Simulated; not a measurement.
# HgSr, a composed functional: a self-consistent calculation at fixed positions

Program: an electronic-structure code (development build), plane waves with its own PAW datasets. The cell matches entry 1523313 of the Crystallography Open Database, at 0.977 times its volume per atom.

## Input

Lengths are in Å, energies in eV and positions fractional. Keys for the starting density, mixing and convergence are left out.

```yaml
crystal:
  lattice:
    - [3.9249983, 0.0, 0.0]
    - [0.0, 3.9249983, 0.0]
    - [0.0, 0.0, 3.9249983]
  atoms:
    - { symbol: Hg, position: [0.0, 0.0, 0.0] }
    - { symbol: Sr, position: [0.5, 0.5, 0.5] }
kpoints:
  mp_grid: { grid: [5, 5, 5], shift: [0.5, 0.5, 0.5] }
magnetization:
  spin_polarized: false
scf:
  occupations: { method: fermi_dirac }
  lower_state_search: "off"
hamiltonian:
  pseudopotentials: { kind: paw }
  xc:
    exchange: { pbe: { weight: 1.0, kappa: 1.144, mu: 0.2542 } }
    correlation: lyp
basis:
  ecutwfc: 420
```

## Result

- Free energy: -17435.8856 eV per cell, -8717.9428 eV per atom (its zero depends on the PAW datasets)
- Energy extrapolated to zero smearing: -17435.8600 eV per cell
- Valence electrons: 30
- k-points at the start of the run: 10
- Spin: not polarised

Electrons near each atom are the smooth valence density's integral over a sphere (radii in Å: Hg 1.40, Sr 1.40). The spheres may overlap, only waves up to 11 Å⁻¹ are summed, and the values aren't ionic charges.

| Atom | Electrons |
|---|---|
| Hg 1 | 18.65 |
| Sr 2 | 8.06 |

Long-wave Fourier components of the smooth valence density, as its integral over the cell times exp(-iG·r), in electrons:

| h k l | d, Å | Re | Im |
|---|---|---|---|
| 0 0 1 | 3.925 | 9.05 | 0.00 |
| 0 1 0 | 3.925 | 9.05 | 0.00 |
| 1 0 0 | 3.925 | 9.05 | 0.00 |
| 0 1 1 | 2.775 | 15.8 | 0.00 |
| 0 1 -1 | 2.775 | 15.8 | 0.00 |
| 1 0 1 | 2.775 | 15.8 | 0.00 |
| 1 0 -1 | 2.775 | 15.8 | 0.00 |
| 1 1 0 | 2.775 | 15.8 | 0.00 |
| 1 -1 0 | 2.775 | 15.8 | 0.00 |
| 1 1 1 | 2.266 | 6.11 | 0.00 |
| 1 1 -1 | 2.266 | 6.11 | 0.00 |
| 1 -1 1 | 2.266 | 6.11 | 0.00 |
| 1 -1 -1 | 2.266 | 6.11 | 0.00 |
| 0 0 2 | 1.962 | 9.67 | 0.00 |

This state isn't known to be the ground state.
